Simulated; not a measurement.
# SO4ZnCo3Gd, revPBE: a self-consistent calculation at fixed positions

Program: an electronic-structure code (development build), plane waves with its own PAW datasets. The cell is a stack of two films. It was generated, and needn't be a real material.

## Input

Lengths are in Å, energies in eV and positions fractional. Keys for the starting density, mixing and convergence are left out.

```yaml
crystal:
  lattice:
    - [5.302308, 0.034333, -0.056578]
    - [2.621421, -4.634619, -0.044008]
    - [-0.073646, 0.023627, 7.122598]
  symmetry: { detect: false, time_reversal: true }
  atoms:
    - { symbol: S, position: [0.171056, 0.699908, 0.255206] }
    - { symbol: O, position: [0.021853, 0.544256, 0.189648] }
    - { symbol: O, position: [0.024095, 0.003794, 0.187979] }
    - { symbol: O, position: [0.49833, 0.54276, 0.186227] }
    - { symbol: O, position: [0.194321, 0.690439, 0.463197] }
    - { symbol: Zn, position: [0.836793, 0.365414, 0.112268] }
    - { symbol: Co, position: [0.251998, 0.571223, 0.791372], spin: 3.0 }
    - { symbol: Co, position: [0.759211, 0.573025, 0.789546], spin: 3.0 }
    - { symbol: Co, position: [0.26152, 0.07236, 0.802735], spin: 3.0 }
    - { symbol: Gd, position: [0.759497, 0.064477, 0.788807], spin: 7.0 }
kpoints:
  mp_grid: { grid: [4, 4, 3], shift: [0.5, 0.0, 0.0] }
magnetization:
  spin_polarized: true
scf:
  occupations: { method: fermi_dirac }
  lower_state_search: standard
hamiltonian:
  pseudopotentials: { kind: paw }
  xc: revpbe
basis:
  ecutwfc: 420
```

## Result

- Free energy: -31222.3944 eV per cell, -3122.2394 eV per atom (its zero depends on the PAW datasets)
- Energy extrapolated to zero smearing: -31222.2795 eV per cell
- Valence electrons: 111
- k-points at the start of the run: 24
- Spin: collinear
- Total spin moment of the cell: about 3.1 μB

Electrons near each atom are the smooth valence density's integral over a sphere (radii in Å: S 1.32, O 0.95, Zn 1.40, Co 1.39, Gd 1.40). The spheres may overlap, only waves up to 11 Å⁻¹ are summed, and the values aren't ionic charges. The spin moments are the program's own, from other spheres that don't overlap.

| Atom | Electrons | Spin moment, μB |
|---|---|---|
| S 1 | 9.57 | 0.00 |
| O 2 | 6.06 | 0.00 |
| O 3 | 6.01 | 0.00 |
| O 4 | 5.95 | 0.00 |
| O 5 | 5.89 | 0.00 |
| Zn 6 | 13.19 | 0.01 |
| Co 7 | 16.35 | -1.70 |
| Co 8 | 16.52 | -1.26 |
| Co 9 | 16.40 | -1.51 |
| Gd 10 | 16.02 | 7.01 |

Long-wave Fourier components of the smooth valence density, as its integral over the cell times exp(-iG·r), in electrons:

| h k l | d, Å | Re | Im |
|---|---|---|---|
| 0 0 1 | 7.121 | 26.3 | 32.4 |
| 0 1 0 | 4.651 | -15.5 | 4.96 |
| 1 0 0 | 4.632 | 14.4 | -2.54 |
| 1 1 0 | 4.580 | 13.0 | -3.72 |
| 1 0 -1 | 3.910 | 2.93 | 18.1 |
| 0 1 -1 | 3.907 | -5.01 | -17.8 |
| 1 1 -1 | 3.891 | 1.88 | 0.34 |
| 0 1 1 | 3.882 | -3.37 | -0.73 |
| 1 0 1 | 3.856 | 4.64 | -0.52 |
| 1 1 1 | 3.815 | -3.05 | -22.8 |
| 0 0 2 | 3.561 | -52.7 | 10.7 |
| 1 0 -2 | 2.844 | -13.2 | 6.97 |
| 1 1 -2 | 2.841 | 7.55 | 5.84 |
| 0 1 -2 | 2.837 | 9.85 | -10.2 |

This state isn't known to be the ground state.
